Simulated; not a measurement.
# O2Pd2, a composed functional: a self-consistent calculation at fixed positions

Program: an electronic-structure code (development build), plane waves with its own PAW datasets. The cell is strained, with displaced atoms. It was generated, and needn't be a real material.

## Input

Lengths are in Å, energies in eV and positions fractional. Keys for the starting density, mixing and convergence are left out.

```yaml
crystal:
  lattice:
    - [3.095964, -0.018913, 0.012273]
    - [-0.018913, 3.07212, -0.007641]
    - [0.021579, -0.013436, 5.400071]
  atoms:
    - { symbol: O, position: [0.017873, 0.984483, 0.241804] }
    - { symbol: O, position: [0.009162, 0.013494, 0.73522] }
    - { symbol: Pd, position: [0.495921, 0.999619, 0.993536] }
    - { symbol: Pd, position: [0.002766, 0.502767, 0.498361] }
kpoints:
  mp_grid: { grid: [4, 4, 2], shift: [0, 0, 0] }
magnetization:
  spin_polarized: false
scf:
  occupations: { method: fermi_dirac }
hamiltonian:
  pseudopotentials: { kind: paw }
  xc:
    exchange: hjs_pbesol
    correlation: pbesol
    exx: { coeff: 0.324, omega: 0.273 }
basis:
  ecutwfc: 420
```

## Result

The hybrid ran on the mesh above. Its free energy and density were then corrected to a 6×6×4 mesh, by adding the change that a PBEsol run showed between the two meshes.

- Free energy: -14989.6964 eV per cell, -3747.4241 eV per atom (its zero depends on the PAW datasets)
- Valence electrons: 48
- k-points at the start of the run: 20
- Spin: not polarised

Electrons near each atom are the smooth valence density's integral over a sphere (radii in Å: O 0.95, Pd 1.40). The spheres may overlap, only waves up to 11 Å⁻¹ are summed, and the values aren't ionic charges.

| Atom | Electrons |
|---|---|
| O 1 | 5.69 |
| O 2 | 5.71 |
| Pd 3 | 17.41 |
| Pd 4 | 17.52 |

Long-wave Fourier components of the smooth valence density, as the integral over the cell of the density times exp(-iG·r), in electrons:

| h k l | d, Å | Re | Im |
|---|---|---|---|
| 0 0 1 | 5.400 | -0.23 | 0.45 |
| 1 0 0 | 3.096 | 8.74 | -1.28 |
| 0 1 0 | 3.072 | 8.70 | 0.29 |
| 0 0 2 | 2.700 | 13.2 | -0.10 |
| 1 0 1 | 2.695 | -21.5 | -0.63 |
| 1 0 -1 | 2.677 | -20.9 | 0.45 |
| 0 1 -1 | 2.676 | 20.1 | -0.64 |
| 0 1 1 | 2.664 | 21.4 | 0.42 |
| 1 -1 0 | 2.194 | -10.2 | -0.80 |
| 1 1 0 | 2.167 | -9.93 | -0.46 |
| 1 0 2 | 2.043 | -6.22 | -1.18 |
| 1 -1 1 | 2.039 | -0.83 | -0.39 |
| 0 1 -2 | 2.033 | -6.15 | 0.53 |
| 1 0 -2 | 2.027 | -6.07 | 1.52 |

This state isn't known to be the ground state.
